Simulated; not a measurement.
# Ca2Nb2O4, PBEsol with spin-orbit coupling: a self-consistent calculation at fixed positions

Program: an electronic-structure code (development build), plane waves with its own PAW datasets. The cell is a known structure type with other elements put in, then strained and with its atoms displaced. It was generated, and needn't be a real material.

## Input

Lengths are in Å, energies in eV and positions fractional. Keys for the starting density, mixing and convergence are left out.

```yaml
crystal:
  lattice:
    - [1.622739, 2.818322, -0.027831]
    - [-1.532299, 2.766106, -0.014572]
    - [-0.047474, -0.087659, 11.480791]
  atoms:
    - { symbol: Ca, position: [0.019497, 0.98108, 0.0015] }
    - { symbol: Ca, position: [0.02828, 0.973772, 0.498891] }
    - { symbol: Nb, position: [0.308842, 0.341984, 0.748208], spin: 1, spin_axis: [-0.00413, -0.00763, 0.99996] }
    - { symbol: Nb, position: [0.684475, 0.619886, 0.252336], spin: 1, spin_axis: [-0.00413, -0.00763, 0.99996] }
    - { symbol: O, position: [0.368631, 0.31084, 0.1309] }
    - { symbol: O, position: [0.675478, 0.666488, 0.623698] }
    - { symbol: O, position: [0.323284, 0.347427, 0.367866] }
    - { symbol: O, position: [0.661346, 0.664389, 0.871876] }
kpoints:
  mp_grid: { grid: [6, 7, 2], shift: [0.5, 0.5, 0.0] }
magnetization:
  noncollinear: true
  spin_orbit: true
scf:
  occupations: { method: fermi_dirac }
hamiltonian:
  pseudopotentials: { kind: paw_fr }
  xc: pbesol
basis:
  ecutwfc: 420
```

## Result

- Free energy: -14830.7390 eV per cell, -1853.8424 eV per atom (its zero depends on the PAW datasets)
- Energy extrapolated to zero smearing: -14830.6226 eV per cell
- Valence electrons: 70
- k-points at the start of the run: 84
- Spin: spinor wavefunctions, with every site's spin moment under 0.01 μB

Electrons near each atom are the smooth valence density's integral over a sphere (radii in Å: Ca 1.40, Nb 1.40, O 0.95). The spheres may overlap, only waves up to 11 Å⁻¹ are summed, and the values aren't ionic charges.

| Atom | Electrons |
|---|---|
| Ca 1 | 8.81 |
| Ca 2 | 8.85 |
| Nb 3 | 11.24 |
| Nb 4 | 11.32 |
| O 5 | 5.65 |
| O 6 | 5.65 |
| O 7 | 5.67 |
| O 8 | 5.64 |

Long-wave Fourier components of the smooth valence density, as its integral over the cell times exp(-iG·r), in electrons:

| h k l | d, Å | Re | Im |
|---|---|---|---|
| 0 0 1 | 11.479 | -0.41 | -0.44 |
| 0 0 2 | 5.740 | -5.82 | 0.02 |
| 0 0 3 | 3.826 | 0.43 | 0.45 |
| 0 0 4 | 2.870 | 6.71 | -0.76 |
| 1 1 0 | 2.791 | -3.00 | -0.72 |
| 1 0 0 | 2.785 | -2.96 | -1.23 |
| 1 1 -1 | 2.721 | 0.50 | 1.87 |
| 1 0 -1 | 2.716 | -1.73 | -0.19 |
| 0 1 0 | 2.708 | -5.33 | 0.48 |
| 1 1 1 | 2.703 | 0.50 | -1.67 |
| 1 0 1 | 2.697 | 0.17 | 1.19 |
| 0 1 -1 | 2.636 | 2.07 | -1.56 |
| 0 1 1 | 2.635 | -0.71 | 0.23 |
| 1 1 -2 | 2.525 | 14.3 | 0.02 |

This state isn't known to be the ground state.
